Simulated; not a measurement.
# Ca4Zr2, PBE: a self-consistent calculation at fixed positions

Program: an electronic-structure code (development build), plane waves with its own PAW datasets. The cell is a known structure type with other elements put in, then strained and with its atoms displaced. It was generated, and needn't be a real material.

## Input

Lengths are in Å, energies in eV and positions fractional. Keys for the starting density, mixing and convergence are left out.

```yaml
crystal:
  lattice:
    - [2.926578, 5.072188, -0.025814]
    - [2.883294, -5.047173, 0.022683]
    - [0.003302, 0.029557, -6.146298]
  atoms:
    - { symbol: Ca, position: [0.663403, 0.329151, 0.735293] }
    - { symbol: Ca, position: [0.347511, 0.676945, 0.253644] }
    - { symbol: Zr, position: [0.364744, 0.720393, 0.732727] }
    - { symbol: Zr, position: [0.700883, 0.374185, 0.246801] }
    - { symbol: Ca, position: [0.999553, 0.998878, 0.029976] }
    - { symbol: Ca, position: [0.023595, 0.042018, 0.551371] }
kpoints:
  mp_grid: { grid: [4, 4, 3], shift: [0.5, 0.0, 0.0] }
magnetization:
  spin_polarized: false
scf:
  occupations: { method: fermi_dirac }
  lower_state_search: "off"
hamiltonian:
  pseudopotentials: { kind: paw }
  xc: pbe
basis:
  ecutwfc: 420
```

## Result

- Free energy: -15630.8446 eV per cell, -2605.1408 eV per atom (its zero depends on the PAW datasets)
- Energy extrapolated to zero smearing: -15630.6313 eV per cell
- Valence electrons: 64
- k-points at the start of the run: 24
- Spin: not polarised

Electrons near each atom are the smooth valence density's integral over a sphere (radii in Å: Ca 1.40, Zr 1.40). The spheres may overlap, only waves up to 11 Å⁻¹ are summed, and the values aren't ionic charges.

| Atom | Electrons |
|---|---|
| Ca 1 | 8.58 |
| Ca 2 | 8.55 |
| Zr 3 | 9.91 |
| Zr 4 | 9.89 |
| Ca 5 | 8.48 |
| Ca 6 | 8.50 |

Long-wave Fourier components of the smooth valence density, as its integral over the cell times exp(-iG·r), in electrons:

| h k l | d, Å | Re | Im |
|---|---|---|---|
| 0 0 1 | 6.146 | -1.58 | 1.03 |
| 1 -1 0 | 5.059 | -2.00 | 0.09 |
| 1 0 0 | 5.057 | -1.83 | 1.01 |
| 0 1 0 | 5.020 | 0.06 | 0.65 |
| 1 -1 1 | 3.925 | -0.03 | -1.59 |
| 1 0 1 | 3.916 | 3.10 | -0.11 |
| 0 1 -1 | 3.895 | 1.06 | -3.31 |
| 1 0 -1 | 3.894 | -0.66 | 2.73 |
| 1 -1 -1 | 3.888 | 2.20 | -0.70 |
| 0 1 1 | 3.880 | 0.67 | 5.72 |
| 0 0 2 | 3.073 | -13.0 | -7.72 |
| 2 -1 0 | 2.928 | 32.9 | -2.01 |
| 1 -2 0 | 2.906 | 31.5 | 6.20 |
| 1 1 0 | 2.905 | 30.9 | -8.08 |

This state isn't known to be the ground state.
